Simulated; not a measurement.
# Sn8Sr2, ωPBEh: a self-consistent calculation at fixed positions

Program: an electronic-structure code (development build), plane waves with its own PAW datasets. The cell matches entry 4312755 of the Crystallography Open Database, at 1.005 times its volume per atom.

## Input

Lengths are in Å, energies in eV and positions fractional. Keys for the starting density, mixing and convergence are left out.

```yaml
crystal:
  lattice:
    - [4.625909, 0.0, 0.0]
    - [2.312954, -8.701064, 0.0]
    - [0.0, 0.0, -7.072444]
  atoms:
    - { symbol: Sn, position: [0.19586, 0.60828, 0.95534] }
    - { symbol: Sn, position: [0.80414, 0.39172, 0.45534] }
    - { symbol: Sn, position: [0.80414, 0.39172, 0.04466] }
    - { symbol: Sn, position: [0.19586, 0.60828, 0.54466] }
    - { symbol: Sn, position: [0.5902, 0.8196, 0.75] }
    - { symbol: Sn, position: [0.4098, 0.1804, 0.25] }
    - { symbol: Sn, position: [0.0, 0.0, 0.0] }
    - { symbol: Sn, position: [0.0, 0.0, 0.5] }
    - { symbol: Sr, position: [0.38816, 0.22368, 0.75] }
    - { symbol: Sr, position: [0.61184, 0.77632, 0.25] }
kpoints:
  mp_grid: { grid: [2, 1, 2], shift: [0, 0, 0] }
magnetization:
  spin_polarized: false
scf:
  occupations: { method: fermi_dirac }
hamiltonian:
  pseudopotentials: { kind: paw }
  xc: wpbeh
basis:
  ecutwfc: 420
```

## Result

The hybrid ran on the mesh above. Its free energy and density were then corrected to a 4×2×3 mesh, by adding the change that a PBE run showed between the two meshes.

- Free energy: -55296.4882 eV per cell, -5529.6488 eV per atom (its zero depends on the PAW datasets)
- Valence electrons: 132
- k-points at the start of the run: 4
- Spin: not polarised

Electrons near each atom are the smooth valence density's integral over a sphere (radii in Å: Sn 1.40, Sr 1.40). The spheres may overlap, only waves up to 11 Å⁻¹ are summed, and the values aren't ionic charges.

| Atom | Electrons |
|---|---|
| Sn 1 | 12.22 |
| Sn 2 | 12.22 |
| Sn 3 | 12.22 |
| Sn 4 | 12.22 |
| Sn 5 | 12.15 |
| Sn 6 | 12.15 |
| Sn 7 | 12.14 |
| Sn 8 | 12.14 |
| Sr 9 | 8.05 |
| Sr 10 | 8.05 |

Long-wave Fourier components of the smooth valence density, as its integral over the cell times exp(-iG·r), in electrons:

| h k l | d, Å | Re | Im |
|---|---|---|---|
| 0 1 0 | 8.701 | -0.51 | 0.00 |
| 0 1 1 | 5.488 | -14.2 | 0.00 |
| 0 1 -1 | 5.488 | 14.2 | 0.00 |
| 1 0 0 | 4.471 | 7.37 | 0.00 |
| 1 1 0 | 4.471 | 7.39 | 0.00 |
| 0 2 0 | 4.351 | 4.03 | 0.00 |
| 1 0 1 | 3.779 | 7.18 | 0.00 |
| 1 0 -1 | 3.779 | -7.18 | 0.00 |
| 1 1 1 | 3.779 | -7.17 | 0.00 |
| 1 1 -1 | 3.779 | 7.17 | 0.00 |
| 0 2 1 | 3.706 | -0.57 | 0.00 |
| 0 2 -1 | 3.706 | 0.57 | 0.00 |
| 1 2 0 | 3.617 | -5.20 | 0.00 |
| 1 -1 0 | 3.617 | -5.20 | 0.00 |

This state isn't known to be the ground state.
